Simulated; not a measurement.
# NbRu, a composed functional: a self-consistent calculation at fixed positions

Program: an electronic-structure code (development build), plane waves with its own PAW datasets. The cell is a crystal's, with a point defect. It was generated, and needn't be a real material.

## Input

Lengths are in Å, energies in eV and positions fractional. Keys for the starting density, mixing and convergence are left out.

```yaml
crystal:
  lattice:
    - [3.18852, -0.010891, 0.104945]
    - [-0.010891, 3.250538, -0.024419]
    - [0.104945, -0.024419, 3.218223]
  atoms:
    - { symbol: Nb, position: [0.502506, 0.46477, 0.468634] }
    - { symbol: Ru, position: [0.115117, 0.052853, 0.94488] }
kpoints:
  mp_grid: { grid: [6, 6, 6], shift: [0.5, 0.5, 0.5] }
magnetization:
  spin_polarized: false
scf:
  occupations: { method: gaussian, width: 0.034 }
  lower_state_search: "off"
hamiltonian:
  pseudopotentials: { kind: paw }
  xc: { exchange: { rpw86: 0.79, b88: 0.21 }, correlation: pbe }
basis:
  ecutwfc: 420
```

## Result

- Free energy: -10502.7811 eV per cell, -5251.3905 eV per atom (its zero depends on the PAW datasets)
- Energy extrapolated to zero smearing: -10502.7801 eV per cell
- Valence electrons: 29
- k-points at the start of the run: 108
- Spin: not polarised

Electrons near each atom are the smooth valence density's integral over a sphere (radii in Å: Nb 1.40, Ru 1.40). The spheres may overlap, only waves up to 11 Å⁻¹ are summed, and the values aren't ionic charges.

| Atom | Electrons |
|---|---|
| Nb 1 | 11.60 |
| Ru 2 | 15.42 |

Long-wave Fourier components of the smooth valence density, as its integral over the cell times exp(-iG·r), in electrons:

| h k l | d, Å | Re | Im |
|---|---|---|---|
| 0 1 0 | 3.250 | 2.59 | -5.07 |
| 0 0 1 | 3.213 | 2.51 | 2.08 |
| 1 0 0 | 3.183 | 0.38 | -6.71 |
| 1 0 1 | 2.339 | 11.6 | -1.81 |
| 0 1 -1 | 2.302 | 10.3 | -4.36 |
| 1 -1 0 | 2.281 | 11.1 | -3.79 |
| 0 1 1 | 2.268 | 11.2 | 1.97 |
| 1 1 0 | 2.267 | 7.90 | -5.13 |
| 1 0 -1 | 2.191 | 7.41 | -6.74 |
| 1 -1 1 | 1.912 | 1.89 | -0.09 |
| 1 1 1 | 1.885 | 0.86 | -4.64 |
| 1 1 -1 | 1.822 | -2.25 | -4.76 |
| 1 -1 -1 | 1.812 | 0.78 | -1.93 |
| 0 2 0 | 1.625 | 5.02 | -1.36 |

This state isn't known to be the ground state.
